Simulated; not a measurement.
# BInSc3Ga2CaAl2, PBE: a self-consistent calculation at fixed positions

Program: an electronic-structure code (development build), plane waves with its own PAW datasets. The cell is a stack of two films. It was generated, and needn't be a real material.

## Input

Lengths are in Å, energies in eV and positions fractional. Keys for the starting density, mixing and convergence are left out.

```yaml
crystal:
  lattice:
    - [4.339801, 0.053631, -0.037617]
    - [-0.053631, -4.215145, -0.048175]
    - [-0.090852, 0.116351, 10.610109]
  atoms:
    - { symbol: B, position: [0.808832, 0.228071, 0.111304] }
    - { symbol: In, position: [0.312675, 0.746541, 0.344731] }
    - { symbol: Sc, position: [0.862915, 0.209125, 0.373431] }
    - { symbol: Sc, position: [0.822656, 0.743134, 0.104499] }
    - { symbol: Sc, position: [0.313533, 0.278249, 0.116714] }
    - { symbol: Ga, position: [0.405916, 0.264137, 0.789445] }
    - { symbol: Ga, position: [0.417941, 0.183796, 0.549342] }
    - { symbol: Ca, position: [0.920572, 0.678917, 0.681893] }
    - { symbol: Al, position: [0.33592, 0.6754, 0.91328] }
    - { symbol: Al, position: [0.91693, 0.22922, 0.883778] }
kpoints:
  mp_grid: { grid: [4, 4, 2], shift: [0.0, 0.0, 0.5] }
magnetization:
  spin_polarized: false
scf:
  occupations: { method: fermi_dirac }
  lower_state_search: "off"
hamiltonian:
  pseudopotentials: { kind: paw }
  xc: pbe
basis:
  ecutwfc: 420
```

## Result

- Free energy: -22619.3957 eV per cell, -2261.9396 eV per atom (its zero depends on the PAW datasets)
- Energy extrapolated to zero smearing: -22619.3041 eV per cell
- Valence electrons: 91
- k-points at the start of the run: 16
- Spin: not polarised

Electrons near each atom are the smooth valence density's integral over a sphere (radii in Å: B 1.15, In 1.40, Sc 1.40, Ga 1.40, Ca 1.40, Al 1.40). The spheres may overlap, only waves up to 11 Å⁻¹ are summed, and the values aren't ionic charges.

| Atom | Electrons |
|---|---|
| B 1 | 3.05 |
| In 2 | 11.57 |
| Sc 3 | 9.50 |
| Sc 4 | 9.98 |
| Sc 5 | 9.91 |
| Ga 6 | 12.52 |
| Ga 7 | 12.00 |
| Ca 8 | 8.49 |
| Al 9 | 2.37 |
| Al 10 | 2.31 |

Long-wave Fourier components of the smooth valence density, as its integral over the cell times exp(-iG·r), in electrons:

| h k l | d, Å | Re | Im |
|---|---|---|---|
| 0 0 1 | 10.607 | -4.54 | -5.15 |
| 0 0 2 | 5.303 | -5.43 | -4.92 |
| 1 0 0 | 4.338 | -8.58 | -9.26 |
| 0 1 0 | 4.213 | 0.16 | -14.2 |
| 1 0 -1 | 4.040 | 1.63 | 10.5 |
| 1 0 1 | 3.991 | 5.89 | -2.39 |
| 0 1 -1 | 3.947 | -13.9 | 5.73 |
| 0 1 1 | 3.886 | 2.54 | 0.10 |
| 0 0 3 | 3.536 | -1.50 | -20.5 |
| 1 0 -2 | 3.387 | -7.34 | 4.72 |
| 0 1 -2 | 3.336 | 4.58 | -6.12 |
| 1 0 2 | 3.329 | 3.71 | 0.54 |
| 0 1 2 | 3.263 | 6.08 | -2.32 |
| 1 -1 0 | 3.062 | 6.40 | -16.3 |

This state isn't known to be the ground state.
